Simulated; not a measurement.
# Ag4Sc2In2, revPBE: a self-consistent calculation at fixed positions

Program: an electronic-structure code (development build), plane waves with its own PAW datasets. The cell is a crystal's, with a point defect. It was generated, and needn't be a real material.

## Input

Lengths are in Å, energies in eV and positions fractional. Keys for the starting density, mixing and convergence are left out.

```yaml
crystal:
  lattice:
    - [-3.294978, 0.055531, 3.357684]
    - [3.231717, -0.068629, 3.294424]
    - [-0.12416, 6.780271, -0.013098]
  atoms:
    - { symbol: Ag, position: [0.99162, 0.994595, 0.4916] }
    - { symbol: Sc, position: [0.509651, 0.50422, 0.995999] }
    - { symbol: In, position: [0.003652, 0.004098, 0.003144] }
    - { symbol: In, position: [0.493032, 0.509979, 0.504279] }
    - { symbol: Ag, position: [0.005375, 0.49569, 0.267948] }
    - { symbol: Ag, position: [0.497515, 0.005496, 0.752076] }
    - { symbol: Sc, position: [0.000391, 0.515568, 0.751618] }
    - { symbol: Ag, position: [0.491364, 0.002024, 0.241969] }
kpoints:
  mp_grid: { grid: [4, 4, 3], shift: [0.0, 0.0, 0.0] }
magnetization:
  spin_polarized: false
scf:
  occupations: { method: gaussian, width: 0.0438 }
  lower_state_search: "off"
hamiltonian:
  pseudopotentials: { kind: paw }
  xc: revpbe
basis:
  ecutwfc: 420
```

## Result

- Free energy: -45870.9033 eV per cell, -5733.8629 eV per atom (its zero depends on the PAW datasets)
- Energy extrapolated to zero smearing: -45870.9009 eV per cell
- Valence electrons: 124
- k-points at the start of the run: 26
- Spin: not polarised

Electrons near each atom are the smooth valence density's integral over a sphere (radii in Å: Ag 1.40, Sc 1.40, In 1.40). The spheres may overlap, only waves up to 11 Å⁻¹ are summed, and the values aren't ionic charges.

| Atom | Electrons |
|---|---|
| Ag 1 | 18.14 |
| Sc 2 | 9.62 |
| In 3 | 11.64 |
| In 4 | 11.62 |
| Ag 5 | 18.18 |
| Ag 6 | 18.20 |
| Sc 7 | 9.70 |
| Ag 8 | 18.16 |

Long-wave Fourier components of the smooth valence density, as the integral over the cell of the density times exp(-iG·r), in electrons:

| h k l | d, Å | Re | Im |
|---|---|---|---|
| 0 0 1 | 6.777 | -8.50 | -8.20 |
| 1 0 0 | 4.702 | 0.08 | -1.00 |
| 0 1 0 | 4.613 | 14.9 | 0.79 |
| 1 0 1 | 3.907 | -7.49 | -8.54 |
| 0 1 -1 | 3.866 | -0.63 | -6.71 |
| 1 0 -1 | 3.821 | -5.45 | 8.27 |
| 0 1 1 | 3.762 | -2.29 | 4.57 |
| 0 0 2 | 3.388 | -10.3 | 3.18 |
| 1 1 0 | 3.326 | -10.6 | 0.51 |
| 1 -1 0 | 3.261 | -10.5 | -0.50 |
| 1 1 -1 | 2.991 | -4.51 | -7.72 |
| 1 -1 1 | 2.982 | -4.59 | 4.40 |
| 1 1 1 | 2.980 | -7.00 | 3.92 |
| 1 -1 -1 | 2.897 | -6.76 | -7.02 |

This state isn't known to be the ground state.
